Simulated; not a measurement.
# RhSm, r2SCAN: a self-consistent calculation at fixed positions

Program: an electronic-structure code (development build), plane waves with its own PAW datasets. The cell matches entry 2310183 of the Crystallography Open Database, at 1.017 times its volume per atom.

## Input

Lengths are in Å, energies in eV and positions fractional. Keys for the starting density, mixing and convergence are left out.

```yaml
crystal:
  lattice:
    - [3.483377, 0.0, 0.0]
    - [0.0, 3.483377, 0.0]
    - [0.0, 0.0, 3.483377]
  atoms:
    - { symbol: Rh, position: [0.0, 0.0, 0.0] }
    - { symbol: Sm, position: [0.5, 0.5, 0.5] }
kpoints:
  mp_grid: { grid: [5, 5, 5], shift: [0.5, 0.5, 0.5] }
magnetization:
  spin_polarized: false
scf:
  occupations: { method: fermi_dirac }
  lower_state_search: "off"
hamiltonian:
  pseudopotentials: { kind: paw }
  xc: r2scan
basis:
  ecutwfc: 500
```

## Result

- Free energy: -14669.3223 eV per cell, -7334.6612 eV per atom (its zero depends on the PAW datasets)
- Energy extrapolated to zero smearing: -14669.2091 eV per cell
- Valence electrons: 33
- k-points at the start of the run: 10
- Spin: not polarised

Electrons near each atom are the smooth valence density's integral over a sphere (radii in Å: Rh 1.40, Sm 1.40). The spheres may overlap, only waves up to 11 Å⁻¹ are summed, and the values aren't ionic charges.

| Atom | Electrons |
|---|---|
| Rh 1 | 16.25 |
| Sm 2 | 13.80 |

Long-wave Fourier components of the smooth valence density, as its integral over the cell times exp(-iG·r), in electrons:

| h k l | d, Å | Re | Im |
|---|---|---|---|
| 0 0 1 | 3.483 | 2.19 | 0.00 |
| 0 1 0 | 3.483 | 2.19 | 0.00 |
| 1 0 0 | 3.483 | 2.19 | 0.00 |
| 0 1 1 | 2.463 | 15.8 | 0.00 |
| 0 1 -1 | 2.463 | 15.8 | 0.00 |
| 1 0 1 | 2.463 | 15.8 | 0.00 |
| 1 0 -1 | 2.463 | 15.8 | 0.00 |
| 1 1 0 | 2.463 | 15.8 | 0.00 |
| 1 -1 0 | 2.463 | 15.8 | 0.00 |
| 1 1 1 | 2.011 | 1.47 | 0.00 |
| 1 1 -1 | 2.011 | 1.47 | 0.00 |
| 1 -1 1 | 2.011 | 1.47 | 0.00 |
| 1 -1 -1 | 2.011 | 1.47 | 0.00 |
| 0 0 2 | 1.742 | 9.03 | 0.00 |

A later search on this cell and these settings reached a state 165 meV per atom lower, so the state above isn't the ground state.
